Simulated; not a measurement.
# GdSi, PBE with spin-orbit coupling: a self-consistent calculation at fixed positions

Program: an electronic-structure code (development build), plane waves with its own PAW datasets. The cell is a known structure type with other elements put in, at an estimated volume. It was generated, and needn't be a real material.

## Input

Lengths are in Å, energies in eV and positions fractional. Keys for the starting density, mixing and convergence are left out.

```yaml
crystal:
  lattice:
    - [0.0, 2.91808095, 2.91808095]
    - [2.91808095, 0.0, 2.91808095]
    - [2.91808095, 2.91808095, 0.0]
  atoms:
    - { symbol: Gd, position: [0.0, 0.0, 0.0], spin: 7, spin_axis: [-0.02249, 0.75145, 0.65941] }
    - { symbol: Si, position: [0.5, 0.5, 0.5] }
kpoints:
  mp_grid: { grid: [5, 5, 5], shift: [0.0, 0.0, 0.0] }
magnetization:
  noncollinear: true
  spin_orbit: true
scf:
  occupations: { method: fermi_dirac, width: 0.0741 }
hamiltonian:
  pseudopotentials: { kind: paw_fr }
  xc: pbe
basis:
  ecutwfc: 420
```

## Result

- Free energy: -9979.0766 eV per cell, -4989.5383 eV per atom (its zero depends on the PAW datasets)
- Energy extrapolated to zero smearing: -9979.0609 eV per cell
- Valence electrons: 22
- k-points at the start of the run: 63
- Spin: spinor wavefunctions
- Total spin moment of the cell: about (-0.2, 5.3, 4.6) μB

Electrons near each atom are the smooth valence density's integral over a sphere (radii in Å: Gd 1.40, Si 1.40). The spheres may overlap, only waves up to 11 Å⁻¹ are summed, and the values aren't ionic charges. The spin moments are the program's own, under a smooth weight round each atom that overlaps its neighbours', so an atom can show some of a neighbour's spin and they needn't add up to the total.

| Atom | Electrons | Spin moment (x, y, z), μB |
|---|---|---|
| Gd 1 | 15.73 | -0.15, 4.99, 4.38 |
| Si 2 | 3.26 | 0.00, -0.02, -0.01 |

Long-wave Fourier components of the smooth valence density, as its integral over the cell times exp(-iG·r), in electrons:

| h k l | d, Å | Re | Im |
|---|---|---|---|
| 0 1 0 | 3.369 | 9.92 | 0.00 |
| 1 0 0 | 3.369 | 9.92 | 0.00 |
| 1 1 1 | 3.369 | 9.92 | 0.00 |
| 0 0 1 | 3.369 | 9.92 | 0.00 |
| 0 1 1 | 2.918 | 11.1 | 0.00 |
| 1 0 1 | 2.918 | 11.1 | 0.00 |
| 1 1 0 | 2.918 | 11.1 | 0.00 |
| 0 1 -1 | 2.063 | 6.90 | 0.00 |
| 1 0 -1 | 2.063 | 6.90 | 0.00 |
| 1 1 2 | 2.063 | 6.90 | 0.00 |
| 1 2 1 | 2.063 | 6.90 | 0.00 |
| 1 -1 0 | 2.063 | 6.90 | 0.00 |
| 2 1 1 | 2.063 | 6.90 | 0.00 |
| 0 1 2 | 1.760 | 5.37 | 0.00 |

This state isn't known to be the ground state.
